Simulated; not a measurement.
# Au2Ag2Te4, r2SCAN with spin-orbit coupling: a self-consistent calculation at fixed positions

Program: an electronic-structure code (development build), plane waves with its own PAW datasets. The cell matches entry 9003557 of the Crystallography Open Database, at 1.007 times its volume per atom.

## Input

Lengths are in Å, energies in eV and positions fractional. Keys for the starting density, mixing and convergence are left out.

```yaml
crystal:
  lattice:
    - [5.135545, 0.0, 0.0]
    - [0.0, 4.428957, 0.0]
    - [0.005202, 0.0, 7.453757]
  atoms:
    - { symbol: Au, position: [0.0, 0.0, 0.0] }
    - { symbol: Au, position: [0.0, 0.0, 0.5] }
    - { symbol: Ag, position: [0.5, 0.5, 0.0] }
    - { symbol: Ag, position: [0.5, 0.5, 0.5] }
    - { symbol: Te, position: [0.6277, 0.0, 0.2509] }
    - { symbol: Te, position: [0.3723, 0.0, 0.7491] }
    - { symbol: Te, position: [0.1089, 0.5, 0.2582] }
    - { symbol: Te, position: [0.8911, 0.5, 0.7418] }
kpoints:
  mp_grid: { grid: [4, 4, 3], shift: [0.5, 0.5, 0.0] }
magnetization:
  noncollinear: true
  spin_orbit: true
scf:
  occupations: { method: gaussian, width: 0.1237 }
hamiltonian:
  pseudopotentials: { kind: paw_fr }
  xc: r2scan
basis:
  ecutwfc: 500
```

## Result

- Free energy: -69400.4813 eV per cell, -8675.0602 eV per atom (its zero depends on the PAW datasets)
- Energy extrapolated to zero smearing: -69400.4701 eV per cell
- Valence electrons: 140
- k-points at the start of the run: 12
- Spin: spinor wavefunctions, with every site's spin moment under 0.01 μB

Electrons near each atom are the smooth valence density's integral over a sphere (radii in Å: Au 1.40, Ag 1.40, Te 1.40). The spheres may overlap, only waves up to 11 Å⁻¹ are summed, and the values aren't ionic charges.

| Atom | Electrons |
|---|---|
| Au 1 | 17.93 |
| Au 2 | 17.98 |
| Ag 3 | 18.09 |
| Ag 4 | 18.15 |
| Te 5 | 14.19 |
| Te 6 | 14.19 |
| Te 7 | 14.16 |
| Te 8 | 14.16 |

Long-wave Fourier components of the smooth valence density, as the integral over the cell of the density times exp(-iG·r), in electrons:

| h k l | d, Å | Re | Im |
|---|---|---|---|
| 0 0 1 | 7.454 | -1.63 | 0.00 |
| 1 0 0 | 5.136 | 1.31 | 0.00 |
| 0 1 0 | 4.429 | -1.09 | 0.00 |
| 1 0 1 | 4.230 | 1.21 | 0.00 |
| 1 0 -1 | 4.228 | -2.89 | 0.00 |
| 0 1 1 | 3.808 | 1.03 | 0.00 |
| 0 1 -1 | 3.808 | 1.03 | 0.00 |
| 0 0 2 | 3.727 | 12.3 | 0.00 |
| 1 1 0 | 3.354 | 22.7 | 0.00 |
| 1 -1 0 | 3.354 | 22.7 | 0.00 |
| 1 1 1 | 3.059 | 26.6 | 0.00 |
| 1 -1 1 | 3.059 | 26.6 | 0.00 |
| 1 1 -1 | 3.058 | -24.9 | 0.00 |
| 1 -1 -1 | 3.058 | -24.9 | 0.00 |

This state isn't known to be the ground state.
